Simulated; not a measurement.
# Zn2Cd4Ga2S8, r2SCAN: a self-consistent calculation at fixed positions

Program: an electronic-structure code (development build), plane waves with its own PAW datasets. The cell is a known structure type with other elements put in, at an estimated volume. It was generated, and needn't be a real material.

## Input

Lengths are in Å, energies in eV and positions fractional. Keys for the starting density, mixing and convergence are left out.

```yaml
crystal:
  lattice:
    - [7.94657, 0.0, 0.0]
    - [0.0, 6.774916, 0.0]
    - [0.0, 0.0, 6.444928]
  atoms:
    - { symbol: Zn, position: [0.0, 0.33896, 0.50805] }
    - { symbol: Zn, position: [0.5, 0.66104, 0.00805] }
    - { symbol: Cd, position: [0.25226, 0.82638, 0.51089] }
    - { symbol: Cd, position: [0.24774, 0.17362, 0.01089] }
    - { symbol: Cd, position: [0.74774, 0.82638, 0.51089] }
    - { symbol: Cd, position: [0.75226, 0.17362, 0.01089] }
    - { symbol: Ga, position: [0.5, 0.32571, 0.50781] }
    - { symbol: Ga, position: [0.0, 0.67429, 0.00781] }
    - { symbol: S, position: [0.26431, 0.1725, 0.3949] }
    - { symbol: S, position: [0.23569, 0.8275, 0.8949] }
    - { symbol: S, position: [0.73569, 0.1725, 0.3949] }
    - { symbol: S, position: [0.76431, 0.8275, 0.8949] }
    - { symbol: S, position: [0.0, 0.6778, 0.3619] }
    - { symbol: S, position: [0.5, 0.3222, 0.8619] }
    - { symbol: S, position: [0.5, 0.6394, 0.3949] }
    - { symbol: S, position: [0.0, 0.3606, 0.8949] }
kpoints:
  mp_grid: { grid: [3, 3, 3], shift: [0.5, 0.0, 0.0] }
magnetization:
  spin_polarized: false
scf:
  occupations: { method: fermi_dirac }
  lower_state_search: "off"
hamiltonian:
  pseudopotentials: { kind: paw }
  xc: r2scan
basis:
  ecutwfc: 500
```

## Result

- Free energy: -54560.4983 eV per cell, -3410.0311 eV per atom (its zero depends on the PAW datasets)
- Energy extrapolated to zero smearing: -54560.4178 eV per cell
- Valence electrons: 178
- k-points at the start of the run: 8
- Spin: not polarised

Electrons near each atom are the smooth valence density's integral over a sphere (radii in Å: Zn 1.40, Cd 1.40, Ga 1.40, S 1.32). The spheres may overlap, only waves up to 11 Å⁻¹ are summed, and the values aren't ionic charges.

| Atom | Electrons |
|---|---|
| Zn 1 | 11.13 |
| Zn 2 | 11.13 |
| Cd 3 | 18.87 |
| Cd 4 | 18.87 |
| Cd 5 | 18.87 |
| Cd 6 | 18.87 |
| Ga 7 | 12.43 |
| Ga 8 | 12.43 |
| S 9 | 5.48 |
| S 10 | 5.48 |
| S 11 | 5.48 |
| S 12 | 5.48 |
| S 13 | 5.51 |
| S 14 | 5.51 |
| S 15 | 5.49 |
| S 16 | 5.49 |

Long-wave Fourier components of the smooth valence density, as its integral over the cell times exp(-iG·r), in electrons:

| h k l | d, Å | Re | Im |
|---|---|---|---|
| 0 1 0 | 6.775 | 9.72 | 0.00 |
| 1 1 0 | 5.156 | 0.00 | 4.00 |
| 1 -1 0 | 5.156 | 0.00 | -4.00 |
| 1 0 1 | 5.006 | 5.03 | -0.47 |
| 1 0 -1 | 5.006 | 5.03 | 0.47 |
| 0 1 1 | 4.670 | -1.62 | -20.6 |
| 0 1 -1 | 4.670 | 1.62 | -20.6 |
| 1 1 1 | 4.026 | -0.05 | -0.10 |
| 1 1 -1 | 4.026 | -0.05 | 0.10 |
| 1 -1 1 | 4.026 | -0.05 | -0.10 |
| 1 -1 -1 | 4.026 | -0.05 | 0.10 |
| 2 0 0 | 3.973 | -22.6 | 0.00 |
| 2 1 0 | 3.427 | -58.2 | 0.00 |
| 2 -1 0 | 3.427 | -58.2 | 0.00 |

This state isn't known to be the ground state.
